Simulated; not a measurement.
# Co4Rb2I2Pt, PBE: a self-consistent calculation at fixed positions

Program: an electronic-structure code (development build), plane waves with its own PAW datasets. The cell is a known structure type with other elements put in, at an estimated volume. It was generated, and needn't be a real material.

## Input

Lengths are in Å, energies in eV and positions fractional. Keys for the starting density, mixing and convergence are left out.

```yaml
crystal:
  lattice:
    - [-3.816219, 3.816219, 4.094384]
    - [3.816219, -3.816219, 4.094384]
    - [3.816219, 3.816219, -4.094384]
  atoms:
    - { symbol: Co, position: [0.2043, 0.2043, 0.4086] }
    - { symbol: Co, position: [0.2043, 0.7957, 0.0] }
    - { symbol: Co, position: [0.7957, 0.7957, 0.5914] }
    - { symbol: Co, position: [0.7957, 0.2043, 0.0] }
    - { symbol: Rb, position: [0.25, 0.75, 0.5] }
    - { symbol: Rb, position: [0.75, 0.25, 0.5] }
    - { symbol: I, position: [0.3473, 0.3473, 0.0] }
    - { symbol: I, position: [0.6527, 0.6527, 0.0] }
    - { symbol: Pt, position: [0.0, 0.0, 0.0] }
kpoints:
  mp_grid: { grid: [3, 3, 4], shift: [0.5, 0.5, 0.0] }
magnetization:
  spin_polarized: false
scf:
  occupations: { method: gaussian, width: 0.0424 }
  lower_state_search: "off"
hamiltonian:
  pseudopotentials: { kind: paw }
  xc: pbe
basis:
  ecutwfc: 420
```

## Result

- Free energy: -54574.2211 eV per cell, -6063.8023 eV per atom (its zero depends on the PAW datasets)
- Energy extrapolated to zero smearing: -54574.2049 eV per cell
- Valence electrons: 138
- k-points at the start of the run: 14
- Spin: not polarised

Electrons near each atom are the smooth valence density's integral over a sphere (radii in Å: Co 1.39, Rb 1.40, I 1.40, Pt 1.40). The spheres may overlap, only waves up to 11 Å⁻¹ are summed, and the values aren't ionic charges.

| Atom | Electrons |
|---|---|
| Co 1 | 16.44 |
| Co 2 | 16.44 |
| Co 3 | 16.44 |
| Co 4 | 16.44 |
| Rb 5 | 7.47 |
| Rb 6 | 7.47 |
| I 7 | 15.16 |
| I 8 | 15.16 |
| Pt 9 | 17.47 |

Long-wave Fourier components of the smooth valence density, as its integral over the cell times exp(-iG·r), in electrons:

| h k l | d, Å | Re | Im |
|---|---|---|---|
| 0 1 0 | 5.583 | 16.6 | 0.00 |
| 0 1 -1 | 5.583 | 16.6 | 0.00 |
| 1 0 0 | 5.583 | 16.6 | 0.00 |
| 1 0 -1 | 5.583 | 16.6 | 0.00 |
| 0 0 1 | 5.397 | 34.8 | 0.00 |
| 1 -1 0 | 5.397 | 34.8 | 0.00 |
| 1 1 -1 | 4.094 | 50.6 | 0.00 |
| 1 -1 1 | 3.816 | 0.88 | 0.00 |
| 1 -1 -1 | 3.816 | 0.88 | 0.00 |
| 0 2 -1 | 3.262 | 17.6 | 0.00 |
| 1 1 0 | 3.262 | 17.6 | 0.00 |
| 1 1 -2 | 3.262 | 17.6 | 0.00 |
| 2 0 -1 | 3.262 | 17.6 | 0.00 |
| 2 -1 -1 | 3.151 | -13.2 | 0.00 |

This state isn't known to be the ground state.
